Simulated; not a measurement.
# CeGe2Al2, r2SCAN: a self-consistent calculation at fixed positions

Program: an electronic-structure code (development build), plane waves with its own PAW datasets. The cell is a known structure type with other elements put in, at an estimated volume. It was generated, and needn't be a real material.

## Input

Lengths are in Å, energies in eV and positions fractional. Keys for the starting density, mixing and convergence are left out.

```yaml
crystal:
  lattice:
    - [2.173945, 3.765383, 0.0]
    - [-2.173945, 3.765383, 0.0]
    - [0.0, 0.0, 7.354686]
  atoms:
    - { symbol: Ce, position: [0.0, 0.0, 0.0] }
    - { symbol: Ge, position: [0.33333, 0.33334, 0.2585] }
    - { symbol: Ge, position: [0.66667, 0.66666, 0.7415] }
    - { symbol: Al, position: [0.33333, 0.33334, 0.6323] }
    - { symbol: Al, position: [0.66667, 0.66666, 0.3677] }
kpoints:
  mp_grid: { grid: [5, 5, 3], shift: [0.0, 0.0, 0.5] }
magnetization:
  spin_polarized: false
scf:
  occupations: { method: gaussian, width: 0.1373 }
  lower_state_search: standard
hamiltonian:
  pseudopotentials: { kind: paw }
  xc: r2scan
basis:
  ecutwfc: 500
```

## Result

- Free energy: -16278.2187 eV per cell, -3255.6437 eV per atom (its zero depends on the PAW datasets)
- Energy extrapolated to zero smearing: -16278.1759 eV per cell
- Valence electrons: 46
- k-points at the start of the run: 12
- Spin: not polarised

Electrons near each atom are the smooth valence density's integral over a sphere (radii in Å: Ce 1.40, Ge 1.40, Al 1.40). The spheres may overlap, only waves up to 11 Å⁻¹ are summed, and the values aren't ionic charges.

| Atom | Electrons |
|---|---|
| Ce 1 | 9.28 |
| Ge 2 | 13.07 |
| Ge 3 | 13.07 |
| Al 4 | 1.88 |
| Al 5 | 1.88 |

Long-wave Fourier components of the smooth valence density, as its integral over the cell times exp(-iG·r), in electrons:

| h k l | d, Å | Re | Im |
|---|---|---|---|
| 0 0 1 | 7.355 | 5.50 | 0.00 |
| 0 1 0 | 3.765 | -5.68 | 0.00 |
| 1 0 0 | 3.765 | -5.68 | 0.00 |
| 1 1 0 | 3.765 | -5.68 | 0.00 |
| 0 0 2 | 3.677 | -15.6 | 0.00 |
| 0 1 1 | 3.352 | -10.6 | 0.00 |
| 0 1 -1 | 3.352 | 23.3 | 0.00 |
| 1 0 1 | 3.352 | -10.6 | 0.00 |
| 1 0 -1 | 3.352 | 23.3 | 0.00 |
| 1 1 1 | 3.352 | 23.3 | 0.00 |
| 1 1 -1 | 3.352 | -10.6 | 0.00 |
| 0 1 2 | 2.631 | 13.8 | 0.00 |
| 0 1 -2 | 2.631 | 11.1 | 0.00 |
| 1 0 2 | 2.631 | 13.8 | 0.00 |

This state isn't known to be the ground state.
